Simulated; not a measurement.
# Nb4Er2, PBE: a self-consistent calculation at fixed positions

Program: an electronic-structure code (development build), plane waves with its own PAW datasets. The cell is a known structure type with other elements put in, at an estimated volume. It was generated, and needn't be a real material.

## Input

Lengths are in Å, energies in eV and positions fractional. Keys for the starting density, mixing and convergence are left out.

```yaml
crystal:
  lattice:
    - [3.7784852, 0.0, 0.0]
    - [0.0, 3.7784852, 0.0]
    - [0.0, 0.0, 7.62384569]
  atoms:
    - { symbol: Nb, position: [0.0, 0.0, 0.0], spin: 1, spin_axis: [0.0, 0.0, 1.0] }
    - { symbol: Nb, position: [0.5, 0.5, 0.0], spin: -1, spin_axis: [0.0, 0.0, 1.0] }
    - { symbol: Nb, position: [0.5, 0.0, 0.625], spin: 1, spin_axis: [0.0, 0.0, 1.0] }
    - { symbol: Nb, position: [0.0, 0.5, 0.375], spin: -1, spin_axis: [0.0, 0.0, 1.0] }
    - { symbol: Er, position: [0.5, 0.0, 0.26], spin: 3, spin_axis: [0.0, 0.0, 1.0] }
    - { symbol: Er, position: [0.0, 0.5, 0.74], spin: -3, spin_axis: [0.0, 0.0, 1.0] }
kpoints:
  mp_grid: { grid: [5, 5, 3], shift: [0.0, 0.0, 0.5] }
magnetization:
  noncollinear: true
  spin_orbit: false
scf:
  occupations: { method: fermi_dirac }
hamiltonian:
  pseudopotentials: { kind: paw }
  xc: pbe
basis:
  ecutwfc: 420
```

## Result

- Free energy: -42377.4069 eV per cell, -7062.9012 eV per atom (its zero depends on the PAW datasets)
- Energy extrapolated to zero smearing: -42377.2412 eV per cell
- Valence electrons: 96
- k-points at the start of the run: 75 (the crystal's symmetry wasn't imposed)
- Spin: spinor wavefunctions
- Total spin moment of the cell: about (0.0, 0.0, 0.0) μB

Electrons near each atom are the smooth valence density's integral over a sphere (radii in Å: Nb 1.40, Er 1.40). The spheres may overlap, only waves up to 11 Å⁻¹ are summed, and the values aren't ionic charges. The spin moments are the program's own, under a smooth weight round each atom that overlaps its neighbours', so an atom can show some of a neighbour's spin and they needn't add up to the total.

| Atom | Electrons | Spin moment (x, y, z), μB |
|---|---|---|
| Nb 1 | 11.85 | 0.00, 0.00, 0.00 |
| Nb 2 | 11.85 | 0.00, 0.00, 0.00 |
| Nb 3 | 11.39 | 0.00, 0.00, -0.01 |
| Nb 4 | 11.39 | 0.00, 0.00, 0.01 |
| Er 5 | 20.70 | 0.00, 0.00, 2.44 |
| Er 6 | 20.70 | 0.00, 0.00, -2.44 |

Long-wave Fourier components of the smooth valence density, as its integral over the cell times exp(-iG·r), in electrons:

| h k l | d, Å | Re | Im |
|---|---|---|---|
| 0 0 1 | 7.624 | 4.29 | 0.00 |
| 0 0 2 | 3.812 | -15.9 | 0.00 |
| 0 1 1 | 3.385 | 0.00 | -20.3 |
| 0 1 -1 | 3.385 | 0.00 | 20.3 |
| 1 0 1 | 3.385 | 0.00 | 20.3 |
| 1 0 -1 | 3.385 | 0.00 | -20.3 |
| 0 1 2 | 2.683 | 0.00 | -8.47 |
| 0 1 -2 | 2.683 | 0.00 | 8.47 |
| 1 0 2 | 2.683 | 0.00 | 8.47 |
| 1 0 -2 | 2.683 | 0.00 | -8.47 |
| 1 1 0 | 2.672 | -26.6 | 0.00 |
| 1 -1 0 | 2.672 | -26.6 | 0.00 |
| 0 0 3 | 2.541 | 23.6 | 0.00 |
| 1 1 1 | 2.521 | 20.1 | 0.00 |

This state isn't known to be the ground state. An open f shell has many self-consistent states, and a run often ends in a higher one.
